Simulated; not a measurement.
# V2Zr2B2, a composed functional: a self-consistent calculation at fixed positions

Program: an electronic-structure code (development build), plane waves with its own PAW datasets. The cell is a known structure type with other elements put in, at an estimated volume. It was generated, and needn't be a real material.

## Input

Lengths are in Å, energies in eV and positions fractional. Keys for the starting density, mixing and convergence are left out.

```yaml
crystal:
  lattice:
    - [3.469854, 0.0, 0.0]
    - [0.0, 3.469854, 0.0]
    - [0.0, 0.0, 6.772554]
  atoms:
    - { symbol: V, position: [0.0, 0.0, 0.0] }
    - { symbol: V, position: [0.5, 0.5, 0.0] }
    - { symbol: Zr, position: [0.5, 0.0, 0.64] }
    - { symbol: Zr, position: [0.0, 0.5, 0.36] }
    - { symbol: B, position: [0.5, 0.0, 0.255] }
    - { symbol: B, position: [0.0, 0.5, 0.745] }
kpoints:
  mp_grid: { grid: [3, 3, 2], shift: [0, 0, 0] }
magnetization:
  spin_polarized: false
scf:
  occupations: { method: fermi_dirac }
hamiltonian:
  pseudopotentials: { kind: paw }
  xc:
    exchange: pbe
    correlation: pbe
    exx: { coeff: 0.12, omega: 0.328 }
basis:
  ecutwfc: 420
```

## Result

The hybrid ran on the mesh above. Its free energy and density were then corrected to a 5×5×3 mesh, by adding the change that a PBE run showed between the two meshes.

- Free energy: -14508.0452 eV per cell, -2418.0075 eV per atom (its zero depends on the PAW datasets)
- Valence electrons: 56
- k-points at the start of the run: 6
- Spin: not polarised

Electrons near each atom are the smooth valence density's integral over a sphere (radii in Å: V 1.40, Zr 1.40, B 1.15). The spheres may overlap, only waves up to 11 Å⁻¹ are summed, and the values aren't ionic charges.

| Atom | Electrons |
|---|---|
| V 1 | 12.59 |
| V 2 | 12.59 |
| Zr 3 | 10.16 |
| Zr 4 | 10.16 |
| B 5 | 2.81 |
| B 6 | 2.81 |

Long-wave Fourier components of the smooth valence density, as its integral over the cell times exp(-iG·r), in electrons:

| h k l | d, Å | Re | Im |
|---|---|---|---|
| 0 0 1 | 6.773 | 10.3 | 0.00 |
| 0 0 2 | 3.386 | 12.3 | 0.00 |
| 0 1 1 | 3.088 | 0.00 | 6.48 |
| 0 1 -1 | 3.088 | 0.00 | -6.48 |
| 1 0 1 | 3.088 | 0.00 | -6.48 |
| 1 0 -1 | 3.088 | 0.00 | 6.48 |
| 1 1 0 | 2.454 | 3.11 | 0.00 |
| 1 -1 0 | 2.454 | 3.11 | 0.00 |
| 0 1 2 | 2.424 | 0.00 | -8.45 |
| 0 1 -2 | 2.424 | 0.00 | 8.45 |
| 1 0 2 | 2.424 | 0.00 | 8.45 |
| 1 0 -2 | 2.424 | 0.00 | -8.45 |
| 1 1 1 | 2.307 | 18.4 | 0.00 |
| 1 1 -1 | 2.307 | 18.4 | 0.00 |

This state isn't known to be the ground state.
